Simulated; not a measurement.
# La2S2O2Ag2, PBE: a self-consistent calculation at fixed positions

Program: an electronic-structure code (development build), plane waves with its own PAW datasets. The cell is strained, with displaced atoms. It was generated, and needn't be a real material.

## Input

Lengths are in Å, energies in eV and positions fractional. Keys for the starting density, mixing and convergence are left out.

```yaml
crystal:
  lattice:
    - [3.939452, 0.0632, -0.039478]
    - [0.0632, 4.280265, -0.070275]
    - [-0.087974, -0.156602, 9.226124]
  atoms:
    - { symbol: La, position: [0.287812, 0.256096, 0.153866] }
    - { symbol: La, position: [0.760584, 0.749583, 0.888467] }
    - { symbol: S, position: [0.188375, 0.269802, 0.69821] }
    - { symbol: S, position: [0.759091, 0.734042, 0.302396] }
    - { symbol: O, position: [0.807977, 0.294485, 0.996205] }
    - { symbol: O, position: [0.226858, 0.80373, 0.987289] }
    - { symbol: Ag, position: [0.735803, 0.260891, 0.50779] }
    - { symbol: Ag, position: [0.284792, 0.724554, 0.498952] }
kpoints:
  mp_grid: { grid: [5, 4, 2], shift: [0.0, 0.5, 0.0] }
magnetization:
  spin_polarized: false
scf:
  occupations: { method: fermi_dirac }
  lower_state_search: "off"
hamiltonian:
  pseudopotentials: { kind: paw }
  xc: pbe
basis:
  ecutwfc: 420
```

## Result

- Free energy: -30629.8803 eV per cell, -3828.7350 eV per atom (its zero depends on the PAW datasets)
- Energy extrapolated to zero smearing: -30629.8801 eV per cell
- Valence electrons: 84
- k-points at the start of the run: 20
- Spin: not polarised

Electrons near each atom are the smooth valence density's integral over a sphere (radii in Å: La 1.40, S 1.32, O 0.95, Ag 1.40). The spheres may overlap, only waves up to 11 Å⁻¹ are summed, and the values aren't ionic charges.

| Atom | Electrons |
|---|---|
| La 1 | 8.17 |
| La 2 | 8.52 |
| S 3 | 5.25 |
| S 4 | 5.29 |
| O 5 | 5.69 |
| O 6 | 5.77 |
| Ag 7 | 18.06 |
| Ag 8 | 18.02 |

Long-wave Fourier components of the smooth valence density, as its integral over the cell times exp(-iG·r), in electrons:

| h k l | d, Å | Re | Im |
|---|---|---|---|
| 0 0 1 | 9.221 | -15.1 | -0.25 |
| 0 0 2 | 4.611 | 34.2 | 0.22 |
| 0 1 0 | 4.277 | -4.42 | -0.16 |
| 1 0 0 | 3.938 | -1.26 | 0.52 |
| 0 1 -1 | 3.930 | 4.64 | 1.06 |
| 0 1 1 | 3.832 | 2.95 | 1.37 |
| 1 0 -1 | 3.646 | 7.82 | -1.83 |
| 1 0 1 | 3.597 | 4.16 | 2.92 |
| 0 1 -2 | 3.188 | 11.9 | 1.65 |
| 0 1 2 | 3.085 | -15.6 | 2.41 |
| 0 0 3 | 3.074 | -18.1 | 5.69 |
| 1 0 -2 | 3.022 | 6.84 | 1.02 |
| 1 0 2 | 2.967 | -10.7 | 2.74 |
| 1 1 0 | 2.942 | 20.3 | -3.52 |

This state isn't known to be the ground state.
